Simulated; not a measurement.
# Cr2Fe2O6, PBE: a self-consistent calculation at fixed positions

Program: an electronic-structure code (development build), plane waves with its own PAW datasets. The cell is disordered. It was generated, and needn't be a real material.

## Input

Lengths are in Å, energies in eV and positions fractional. Keys for the starting density, mixing and convergence are left out.

```yaml
crystal:
  lattice:
    - [4.568045, -0.279161, 1.240818]
    - [0.206415, 4.887548, -0.227533]
    - [-0.968589, 0.892495, 4.784784]
  atoms:
    - { symbol: Cr, position: [0.520163, 0.511418, 0.927383] }
    - { symbol: Cr, position: [0.311115, 0.297059, 0.453209] }
    - { symbol: Fe, position: [0.812045, 0.091345, 0.283328] }
    - { symbol: Fe, position: [0.103959, 0.763132, 0.630013] }
    - { symbol: O, position: [0.782238, 0.144313, 0.829314] }
    - { symbol: O, position: [0.761462, 0.527111, 0.412745] }
    - { symbol: O, position: [0.99104, 0.414968, 0.956884] }
    - { symbol: O, position: [0.07735, 0.640333, 0.203563] }
    - { symbol: O, position: [0.546158, 0.933211, 0.663854] }
    - { symbol: O, position: [0.1511, 0.099792, 0.893468] }
kpoints:
  mp_grid: { grid: [4, 4, 4], shift: [0.0, 0.5, 0.0] }
magnetization:
  spin_polarized: false
scf:
  occupations: { method: fermi_dirac }
  lower_state_search: "off"
hamiltonian:
  pseudopotentials: { kind: paw }
  xc: pbe
basis:
  ecutwfc: 420
```

## Result

- Free energy: -19097.1641 eV per cell, -1909.7164 eV per atom (its zero depends on the PAW datasets)
- Energy extrapolated to zero smearing: -19096.8812 eV per cell
- Valence electrons: 96
- k-points at the start of the run: 32
- Spin: not polarised

Electrons near each atom are the smooth valence density's integral over a sphere (radii in Å: Cr 1.40, Fe 1.40, O 0.95). The spheres may overlap, only waves up to 11 Å⁻¹ are summed, and the values aren't ionic charges.

| Atom | Electrons |
|---|---|
| Cr 1 | 12.82 |
| Cr 2 | 12.96 |
| Fe 3 | 15.23 |
| Fe 4 | 15.32 |
| O 5 | 5.41 |
| O 6 | 5.40 |
| O 7 | 5.47 |
| O 8 | 5.40 |
| O 9 | 5.45 |
| O 10 | 5.41 |

Long-wave Fourier components of the smooth valence density, as its integral over the cell times exp(-iG·r), in electrons:

| h k l | d, Å | Re | Im |
|---|---|---|---|
| 0 0 1 | 4.915 | -7.13 | 4.34 |
| 0 1 0 | 4.854 | -3.05 | -6.88 |
| 1 0 0 | 4.732 | 9.50 | 0.45 |
| 0 1 1 | 3.699 | -18.9 | -4.14 |
| 1 0 1 | 3.512 | 8.02 | 1.86 |
| 1 -1 0 | 3.454 | 1.16 | 0.94 |
| 1 1 0 | 3.327 | 13.7 | 14.3 |
| 1 0 -1 | 3.314 | -13.1 | 11.6 |
| 0 1 -1 | 3.251 | 3.06 | -3.63 |
| 1 1 1 | 2.936 | 15.5 | -11.2 |
| 1 -1 -1 | 2.893 | -6.47 | 9.49 |
| 1 -1 1 | 2.763 | 11.0 | 6.92 |
| 1 1 -1 | 2.604 | 2.12 | -14.9 |
| 0 0 2 | 2.457 | 0.64 | 11.3 |

This state isn't known to be the ground state.
